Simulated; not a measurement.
# Sc4Sn2Ni4, PBE: a self-consistent calculation at fixed positions

Program: an electronic-structure code (development build), plane waves with its own PAW datasets. The cell matches entry 1539766 of the Crystallography Open Database, at 1.035 times its volume per atom.

## Input

Lengths are in Å, energies in eV and positions fractional. Keys for the starting density, mixing and convergence are left out.

```yaml
crystal:
  lattice:
    - [7.175586, 0.0, 0.0]
    - [0.0, 7.175586, 0.0]
    - [0.0, 0.0, 3.419451]
  atoms:
    - { symbol: Sc, position: [0.1651, 0.6651, 0.5] }
    - { symbol: Sc, position: [0.3349, 0.1651, 0.5] }
    - { symbol: Sc, position: [0.8349, 0.3349, 0.5] }
    - { symbol: Sc, position: [0.6651, 0.8349, 0.5] }
    - { symbol: Sn, position: [0.0, 0.0, 0.0] }
    - { symbol: Sn, position: [0.5, 0.5, 0.0] }
    - { symbol: Ni, position: [0.3766, 0.8766, 0.0] }
    - { symbol: Ni, position: [0.1234, 0.3766, 0.0] }
    - { symbol: Ni, position: [0.6234, 0.1234, 0.0] }
    - { symbol: Ni, position: [0.8766, 0.6234, 0.0] }
kpoints:
  mp_grid: { grid: [3, 3, 5], shift: [0.5, 0.5, 0.5] }
magnetization:
  spin_polarized: false
scf:
  occupations: { method: cold, width: 0.0286 }
  lower_state_search: "off"
hamiltonian:
  pseudopotentials: { kind: paw }
  xc: pbe
basis:
  ecutwfc: 420
```

## Result

- Free energy: -43956.7529 eV per cell, -4395.6753 eV per atom (its zero depends on the PAW datasets)
- Energy extrapolated to zero smearing: -43956.7520 eV per cell
- Valence electrons: 144
- k-points at the start of the run: 9
- Spin: not polarised

Electrons near each atom are the smooth valence density's integral over a sphere (radii in Å: Sc 1.40, Sn 1.40, Ni 1.38). The spheres may overlap, only waves up to 11 Å⁻¹ are summed, and the values aren't ionic charges.

| Atom | Electrons |
|---|---|
| Sc 1 | 9.64 |
| Sc 2 | 9.64 |
| Sc 3 | 9.64 |
| Sc 4 | 9.64 |
| Sn 5 | 12.29 |
| Sn 6 | 12.29 |
| Ni 7 | 17.67 |
| Ni 8 | 17.67 |
| Ni 9 | 17.67 |
| Ni 10 | 17.67 |

Long-wave Fourier components of the smooth valence density, as its integral over the cell times exp(-iG·r), in electrons:

| h k l | d, Å | Re | Im |
|---|---|---|---|
| 1 1 0 | 5.074 | -19.7 | 0.00 |
| 1 -1 0 | 5.074 | -19.7 | 0.00 |
| 0 2 0 | 3.588 | 6.03 | 0.00 |
| 2 0 0 | 3.588 | 6.03 | 0.00 |
| 0 0 1 | 3.420 | 48.1 | 0.00 |
| 1 2 0 | 3.209 | 19.2 | 0.00 |
| 1 -2 0 | 3.209 | -19.2 | 0.00 |
| 2 1 0 | 3.209 | -19.2 | 0.00 |
| 2 -1 0 | 3.209 | 19.2 | 0.00 |
| 1 1 1 | 2.836 | -5.31 | 0.00 |
| 1 1 -1 | 2.836 | -5.31 | 0.00 |
| 1 -1 1 | 2.836 | -5.31 | 0.00 |
| 1 -1 -1 | 2.836 | -5.31 | 0.00 |
| 2 2 0 | 2.537 | 19.0 | 0.00 |

This state isn't known to be the ground state.
